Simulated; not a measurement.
# Al2PrAg3, LDA: a self-consistent calculation at fixed positions

Program: an electronic-structure code (development build), plane waves with its own PAW datasets. The cell is a known structure type with other elements put in, then strained and with its atoms displaced. It was generated, and needn't be a real material.

## Input

Lengths are in Å, energies in eV and positions fractional. Keys for the starting density, mixing and convergence are left out.

```yaml
crystal:
  lattice:
    - [2.740142, 4.656864, -0.039101]
    - [-2.632379, 4.594647, 0.036759]
    - [-0.061629, -0.001098, 4.471018]
  atoms:
    - { symbol: Al, position: [0.346484, 0.291965, 0.021591] }
    - { symbol: Al, position: [0.635576, 0.690476, 0.03065] }
    - { symbol: Pr, position: [0.974283, 0.034493, 0.048536] }
    - { symbol: Ag, position: [0.477205, 0.516404, 0.605202] }
    - { symbol: Ag, position: [0.540991, 0.95509, 0.492487] }
    - { symbol: Ag, position: [0.974979, 0.496968, 0.521199] }
kpoints:
  mp_grid: { grid: [4, 4, 4], shift: [0.5, 0.0, 0.5] }
magnetization:
  spin_polarized: false
scf:
  occupations: { method: fermi_dirac, width: 0.0605 }
  lower_state_search: "off"
hamiltonian:
  pseudopotentials: { kind: paw }
  xc: lda
basis:
  ecutwfc: 420
```

## Result

- Free energy: -30151.9782 eV per cell, -5025.3297 eV per atom (its zero depends on the PAW datasets)
- Energy extrapolated to zero smearing: -30151.8422 eV per cell
- Valence electrons: 76
- k-points at the start of the run: 32
- Spin: not polarised

Electrons near each atom are the smooth valence density's integral over a sphere (radii in Å: Al 1.40, Pr 1.40, Ag 1.40). The spheres may overlap, only waves up to 11 Å⁻¹ are summed, and the values aren't ionic charges.

| Atom | Electrons |
|---|---|
| Al 1 | 2.24 |
| Al 2 | 2.39 |
| Pr 3 | 10.48 |
| Ag 4 | 18.38 |
| Ag 5 | 18.50 |
| Ag 6 | 18.36 |

Long-wave Fourier components of the smooth valence density, as its integral over the cell times exp(-iG·r), in electrons:

| h k l | d, Å | Re | Im |
|---|---|---|---|
| 1 0 0 | 4.691 | -8.54 | 5.61 |
| 1 1 0 | 4.625 | -8.49 | -3.22 |
| 0 1 0 | 4.598 | -8.70 | 3.74 |
| 0 0 1 | 4.470 | -32.4 | 7.90 |
| 1 0 -1 | 3.276 | 13.9 | 4.42 |
| 0 1 1 | 3.244 | 15.2 | -18.2 |
| 1 1 -1 | 3.214 | 21.0 | -3.58 |
| 1 1 1 | 3.214 | 20.6 | 7.13 |
| 1 0 1 | 3.197 | 16.4 | -10.4 |
| 0 1 -1 | 3.167 | 16.9 | 6.29 |
| 2 1 0 | 2.701 | -5.94 | -7.98 |
| 1 -1 0 | 2.685 | -5.33 | 8.86 |
| 1 2 0 | 2.647 | -6.22 | -1.66 |
| 2 0 0 | 2.346 | 31.5 | 2.13 |

This state isn't known to be the ground state.
